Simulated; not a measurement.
# HfSn3, PBEsol: a self-consistent calculation at fixed positions

Program: an electronic-structure code (development build), plane waves with its own PAW datasets. The cell is a known structure type with other elements put in, at an estimated volume. It was generated, and needn't be a real material.

## Input

Lengths are in Å, energies in eV and positions fractional. Keys for the starting density, mixing and convergence are left out.

```yaml
crystal:
  lattice:
    - [4.579685, 0.0, 0.0]
    - [0.0, 4.579685, 0.0]
    - [0.0, 0.0, 4.579685]
  atoms:
    - { symbol: Hf, position: [0.0, 0.0, 0.0] }
    - { symbol: Sn, position: [0.0, 0.5, 0.5] }
    - { symbol: Sn, position: [0.5, 0.0, 0.5] }
    - { symbol: Sn, position: [0.5, 0.5, 0.0] }
kpoints:
  mp_grid: { grid: [4, 4, 4], shift: [0.0, 0.0, 0.0] }
magnetization:
  spin_polarized: false
scf:
  occupations: { method: fermi_dirac }
  lower_state_search: "off"
hamiltonian:
  pseudopotentials: { kind: paw }
  xc: pbesol
basis:
  ecutwfc: 420
```

## Result

- Free energy: -33447.3530 eV per cell, -8361.8383 eV per atom (its zero depends on the PAW datasets)
- Energy extrapolated to zero smearing: -33447.3037 eV per cell
- Valence electrons: 68
- k-points at the start of the run: 10
- Spin: not polarised

Electrons near each atom are the smooth valence density's integral over a sphere (radii in Å: Hf 1.40, Sn 1.40). The spheres may overlap, only waves up to 11 Å⁻¹ are summed, and the values aren't ionic charges.

| Atom | Electrons |
|---|---|
| Hf 1 | 23.78 |
| Sn 2 | 12.27 |
| Sn 3 | 12.27 |
| Sn 4 | 12.27 |

Long-wave Fourier components of the smooth valence density, as its integral over the cell times exp(-iG·r), in electrons:

| h k l | d, Å | Re | Im |
|---|---|---|---|
| 0 0 1 | 4.580 | 10.6 | 0.00 |
| 0 1 0 | 4.580 | 10.6 | 0.00 |
| 1 0 0 | 4.580 | 10.6 | 0.00 |
| 0 1 1 | 3.238 | 9.42 | 0.00 |
| 0 1 -1 | 3.238 | 9.42 | 0.00 |
| 1 0 1 | 3.238 | 9.42 | 0.00 |
| 1 0 -1 | 3.238 | 9.42 | 0.00 |
| 1 1 0 | 3.238 | 9.42 | 0.00 |
| 1 -1 0 | 3.238 | 9.42 | 0.00 |
| 1 1 1 | 2.644 | 37.5 | 0.00 |
| 1 1 -1 | 2.644 | 37.5 | 0.00 |
| 1 -1 1 | 2.644 | 37.5 | 0.00 |
| 1 -1 -1 | 2.644 | 37.5 | 0.00 |
| 0 0 2 | 2.290 | 32.4 | 0.00 |

This state isn't known to be the ground state.
